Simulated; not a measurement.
# F10K4Sb2, r2SCAN: a self-consistent calculation at fixed positions

Program: an electronic-structure code (development build), plane waves with its own PAW datasets. The cell is a slab in vacuum. It was generated, and needn't be a real material.

## Input

Lengths are in Å, energies in eV and positions fractional. Keys for the starting density, mixing and convergence are left out.

```yaml
crystal:
  lattice:
    - [6.507343, 0.0, 0.0]
    - [-0.159699, -7.383831, 0.0]
    - [0.0, 0.0, 16.262219]
  atoms:
    - { symbol: F, position: [0.026216, 0.831663, 0.053671] }
    - { symbol: F, position: [0.516585, 0.384436, 0.167512] }
    - { symbol: F, position: [0.949566, 0.543002, 0.320334] }
    - { symbol: F, position: [0.454933, 0.023643, 0.24607] }
    - { symbol: F, position: [0.959209, 0.382284, 0.171655] }
    - { symbol: F, position: [0.465154, 0.830296, 0.05597] }
    - { symbol: F, position: [0.00735, 0.020813, 0.246047] }
    - { symbol: F, position: [0.494538, 0.532524, 0.320364] }
    - { symbol: K, position: [0.73547, 0.975881, 0.136971] }
    - { symbol: K, position: [0.242924, 0.246433, 0.084268] }
    - { symbol: K, position: [0.737055, 0.521798, 0.025979] }
    - { symbol: K, position: [0.231032, 0.695586, 0.199082] }
    - { symbol: Sb, position: [0.727094, 0.425197, 0.253589] }
    - { symbol: Sb, position: [0.235852, 0.123336, 0.311016] }
    - { symbol: F, position: [0.728369, 0.677555, 0.199226] }
    - { symbol: F, position: [0.24717, 0.539745, 0.024062] }
kpoints:
  mp_grid: { grid: [3, 3, 1], shift: [0.5, 0.5, 0.0] }
magnetization:
  spin_polarized: false
scf:
  occupations: { method: fermi_dirac }
  lower_state_search: "off"
hamiltonian:
  pseudopotentials: { kind: paw }
  xc: r2scan
basis:
  ecutwfc: 500
```

## Result

- Free energy: -27272.4348 eV per cell, -1704.5272 eV per atom (its zero depends on the PAW datasets)
- Energy extrapolated to zero smearing: -27272.2605 eV per cell
- Valence electrons: 136
- k-points at the start of the run: 5
- Spin: not polarised

Electrons near each atom are the smooth valence density's integral over a sphere (radii in Å: F 0.96, K 1.40, Sb 1.40). The spheres may overlap, only waves up to 11 Å⁻¹ are summed, and the values aren't ionic charges.

| Atom | Electrons |
|---|---|
| F 1 | 6.60 |
| F 2 | 6.78 |
| F 3 | 6.73 |
| F 4 | 6.74 |
| F 5 | 6.75 |
| F 6 | 6.61 |
| F 7 | 6.72 |
| F 8 | 6.72 |
| K 9 | 7.90 |
| K 10 | 7.88 |
| K 11 | 7.78 |
| K 12 | 7.80 |
| Sb 13 | 13.38 |
| Sb 14 | 13.07 |
| F 15 | 6.74 |
| F 16 | 6.60 |

Long-wave Fourier components of the smooth valence density, as the integral over the cell of the density times exp(-iG·r), in electrons:

| h k l | d, Å | Re | Im |
|---|---|---|---|
| 0 0 1 | 16.262 | 42.3 | -99.9 |
| 0 0 2 | 8.131 | -37.0 | -29.0 |
| 0 1 0 | 7.384 | -17.9 | -0.81 |
| 0 1 1 | 6.723 | -13.2 | 20.2 |
| 0 1 -1 | 6.723 | 0.68 | 0.35 |
| 1 0 0 | 6.506 | -1.73 | -0.85 |
| 1 0 1 | 6.040 | 2.12 | 2.12 |
| 1 0 -1 | 6.040 | -4.07 | -0.69 |
| 0 1 2 | 5.466 | 7.14 | 13.3 |
| 0 1 -2 | 5.466 | -6.36 | 15.0 |
| 0 0 3 | 5.421 | 12.3 | 13.0 |
| 1 0 2 | 5.080 | 8.01 | -8.23 |
| 1 0 -2 | 5.080 | -6.51 | -10.9 |
| 1 -1 0 | 4.935 | 9.54 | -19.4 |

This state isn't known to be the ground state.
